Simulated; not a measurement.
# GeCu2Se4Cd, PBE: a self-consistent calculation at fixed positions

Program: an electronic-structure code (development build), plane waves with its own PAW datasets. The cell is strained, with displaced atoms. It was generated, and needn't be a real material.

## Input

Lengths are in Å, energies in eV and positions fractional. Keys for the starting density, mixing and convergence are left out.

```yaml
crystal:
  lattice:
    - [0.050432, 5.637034, -0.023293]
    - [6.029089, 0.050432, 0.077238]
    - [2.965499, 2.866128, -5.562801]
  atoms:
    - { symbol: Ge, position: [0.500227, 0.50096, 0.002655] }
    - { symbol: Cu, position: [0.246683, 0.746306, 0.503066] }
    - { symbol: Cu, position: [0.742163, 0.248606, 0.499993] }
    - { symbol: Se, position: [0.408574, 0.400573, 0.729159] }
    - { symbol: Se, position: [0.600627, 0.146829, 0.256724] }
    - { symbol: Se, position: [0.864156, 0.863635, 0.729294] }
    - { symbol: Se, position: [0.132473, 0.589796, 0.27203] }
    - { symbol: Cd, position: [0.000936, 0.002021, 0.002033] }
kpoints:
  mp_grid: { grid: [4, 4, 3], shift: [0.5, 0.5, 0.5] }
magnetization:
  spin_polarized: false
scf:
  occupations: { method: fermi_dirac }
  lower_state_search: "off"
hamiltonian:
  pseudopotentials: { kind: paw }
  xc: pbe
basis:
  ecutwfc: 420
```

## Result

- Free energy: -47678.6968 eV per cell, -5959.8371 eV per atom (its zero depends on the PAW datasets)
- Energy extrapolated to zero smearing: -47678.6930 eV per cell
- Valence electrons: 136
- k-points at the start of the run: 24
- Spin: not polarised

Electrons near each atom are the smooth valence density's integral over a sphere (radii in Å: Ge 1.40, Cu 1.40, Se 1.40, Cd 1.40). The spheres may overlap, only waves up to 11 Å⁻¹ are summed, and the values aren't ionic charges.

| Atom | Electrons |
|---|---|
| Ge 1 | 13.04 |
| Cu 2 | 18.53 |
| Cu 3 | 18.59 |
| Se 4 | 15.12 |
| Se 5 | 15.13 |
| Se 6 | 15.10 |
| Se 7 | 15.11 |
| Cd 8 | 18.68 |

Long-wave Fourier components of the smooth valence density, as its integral over the cell times exp(-iG·r), in electrons:

| h k l | d, Å | Re | Im |
|---|---|---|---|
| 0 0 1 | 5.588 | -11.3 | -0.17 |
| 0 1 0 | 5.364 | -0.57 | -1.43 |
| 0 1 1 | 5.248 | 0.62 | 0.07 |
| 1 0 1 | 5.050 | 0.69 | 0.05 |
| 1 0 0 | 5.016 | 0.34 | 0.74 |
| 1 1 1 | 4.153 | -4.92 | -2.36 |
| 1 -1 0 | 4.081 | -4.79 | -1.42 |
| 1 1 0 | 3.352 | 55.4 | 46.7 |
| 1 -1 1 | 3.334 | 54.2 | 45.0 |
| 1 1 2 | 3.315 | 56.0 | -45.2 |
| 1 -1 -1 | 3.259 | 53.0 | -43.4 |
| 0 1 -1 | 3.207 | 10.9 | -1.69 |
| 0 1 2 | 3.132 | 8.09 | -0.41 |
| 1 0 2 | 3.120 | 9.07 | 0.82 |

This state isn't known to be the ground state.
